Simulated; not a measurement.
# N6KVCs2, r2SCAN: a self-consistent calculation at fixed positions

Program: an electronic-structure code (development build), plane waves with its own PAW datasets. The cell is a known structure type with other elements put in, at an estimated volume. It was generated, and needn't be a real material.

## Input

Lengths are in Å, energies in eV and positions fractional. Keys for the starting density, mixing and convergence are left out.

```yaml
crystal:
  lattice:
    - [0.0, 4.482595, 4.482595]
    - [4.482595, 0.0, 4.482595]
    - [4.482595, 4.482595, 0.0]
  atoms:
    - { symbol: "N", position: [0.785, 0.215, 0.215] }
    - { symbol: "N", position: [0.215, 0.785, 0.215] }
    - { symbol: "N", position: [0.215, 0.785, 0.785] }
    - { symbol: "N", position: [0.785, 0.215, 0.785] }
    - { symbol: "N", position: [0.215, 0.215, 0.785] }
    - { symbol: "N", position: [0.785, 0.785, 0.215] }
    - { symbol: K, position: [0.5, 0.5, 0.5] }
    - { symbol: V, position: [0.0, 0.0, 0.0] }
    - { symbol: Cs, position: [0.25, 0.25, 0.25] }
    - { symbol: Cs, position: [0.75, 0.75, 0.75] }
kpoints:
  mp_grid: { grid: [4, 4, 4], shift: [0.0, 0.0, 0.0] }
magnetization:
  spin_polarized: false
scf:
  occupations: { method: fermi_dirac, width: 0.134 }
  lower_state_search: "off"
hamiltonian:
  pseudopotentials: { kind: paw }
  xc: r2scan
basis:
  ecutwfc: 500
```

## Result

- Free energy: -18127.4971 eV per cell, -1812.7497 eV per atom (its zero depends on the PAW datasets)
- Energy extrapolated to zero smearing: -18127.1975 eV per cell
- Valence electrons: 70
- k-points at the start of the run: 8
- Spin: not polarised

Electrons near each atom are the smooth valence density's integral over a sphere (radii in Å: N 1.02, K 1.40, V 1.40, Cs 1.40). The spheres may overlap, only waves up to 11 Å⁻¹ are summed, and the values aren't ionic charges.

| Atom | Electrons |
|---|---|
| N 1 | 4.45 |
| N 2 | 4.45 |
| N 3 | 4.45 |
| N 4 | 4.45 |
| N 5 | 4.45 |
| N 6 | 4.45 |
| K 7 | 8.01 |
| V 8 | 13.65 |
| Cs 9 | 6.71 |
| Cs 10 | 6.71 |

Long-wave Fourier components of the smooth valence density, as its integral over the cell times exp(-iG·r), in electrons:

| h k l | d, Å | Re | Im |
|---|---|---|---|
| 0 0 1 | 5.176 | 9.42 | 0.00 |
| 0 1 0 | 5.176 | 9.42 | 0.00 |
| 1 0 0 | 5.176 | 9.42 | 0.00 |
| 1 1 1 | 5.176 | 9.42 | 0.00 |
| 0 1 1 | 4.483 | 15.6 | 0.00 |
| 1 0 1 | 4.483 | 15.6 | 0.00 |
| 1 1 0 | 4.483 | 15.6 | 0.00 |
| 0 1 -1 | 3.170 | 14.9 | 0.00 |
| 1 0 -1 | 3.170 | 14.9 | 0.00 |
| 1 1 2 | 3.170 | 14.9 | 0.00 |
| 1 -1 0 | 3.170 | 14.9 | 0.00 |
| 1 2 1 | 3.170 | 14.9 | 0.00 |
| 2 1 1 | 3.170 | 14.9 | 0.00 |
| 0 1 2 | 2.703 | 1.92 | 0.00 |

This state isn't known to be the ground state.
